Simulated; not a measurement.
# Rb2Lu2O4, a composed functional: a self-consistent calculation at fixed positions

Program: an electronic-structure code (development build), plane waves with its own PAW datasets. The cell is strained, with displaced atoms. It was generated, and needn't be a real material.

## Input

Lengths are in Å, energies in eV and positions fractional. Keys for the starting density, mixing and convergence are left out.

```yaml
crystal:
  lattice:
    - [5.259141, 2.918135, -0.043157]
    - [-1.782203, 2.968634, 0.017429]
    - [1.696173, 0.977663, 6.481958]
  atoms:
    - { symbol: Rb, position: [0.991824, 0.041863, 0.004154] }
    - { symbol: Rb, position: [0.500023, 0.562103, 0.993513] }
    - { symbol: Lu, position: [0.018699, 0.503118, 0.49333] }
    - { symbol: Lu, position: [0.485499, 0.000328, 0.531751] }
    - { symbol: O, position: [0.255246, 0.482859, 0.672723] }
    - { symbol: O, position: [0.761918, 0.003439, 0.662307] }
    - { symbol: O, position: [0.223307, 0.007225, 0.309172] }
    - { symbol: O, position: [0.737964, 0.441974, 0.356887] }
kpoints:
  mp_grid: { grid: [3, 5, 3], shift: [0.5, 0.5, 0.5] }
magnetization:
  spin_polarized: false
scf:
  occupations: { method: fermi_dirac }
  lower_state_search: "off"
hamiltonian:
  pseudopotentials: { kind: paw }
  xc: { exchange: r2scan, correlation: pbe }
basis:
  ecutwfc: 500
```

## Result

- Free energy: -38324.9681 eV per cell, -4790.6210 eV per atom (its zero depends on the PAW datasets)
- Energy extrapolated to zero smearing: -38324.9681 eV per cell
- Valence electrons: 92
- k-points at the start of the run: 23
- Spin: not polarised

Electrons near each atom are the smooth valence density's integral over a sphere (radii in Å: Rb 1.40, Lu 1.40, O 0.95). The spheres may overlap, only waves up to 11 Å⁻¹ are summed, and the values aren't ionic charges.

| Atom | Electrons |
|---|---|
| Rb 1 | 7.53 |
| Rb 2 | 7.53 |
| Lu 3 | 23.10 |
| Lu 4 | 23.07 |
| O 5 | 5.78 |
| O 6 | 5.74 |
| O 7 | 5.70 |
| O 8 | 5.73 |

Long-wave Fourier components of the smooth valence density, as its integral over the cell times exp(-iG·r), in electrons:

| h k l | d, Å | Re | Im |
|---|---|---|---|
| 0 0 1 | 6.496 | -41.6 | 3.69 |
| 1 0 0 | 5.766 | 0.72 | -4.09 |
| 1 0 1 | 5.083 | -0.90 | -2.96 |
| 1 0 -1 | 3.811 | -0.21 | 7.88 |
| 0 1 0 | 3.460 | 0.56 | -1.76 |
| 1 0 2 | 3.249 | -0.94 | 7.41 |
| 0 0 2 | 3.248 | 33.9 | -5.67 |
| 0 1 1 | 3.066 | 0.20 | 4.47 |
| 0 1 -1 | 3.042 | 2.33 | -1.25 |
| 1 -1 0 | 3.015 | -25.9 | 3.23 |
| 2 0 1 | 2.964 | -19.4 | 4.20 |
| 1 1 0 | 2.922 | -23.3 | -1.13 |
| 1 -1 1 | 2.893 | 25.7 | 0.81 |
| 2 0 0 | 2.883 | 23.1 | -1.66 |

This state isn't known to be the ground state.
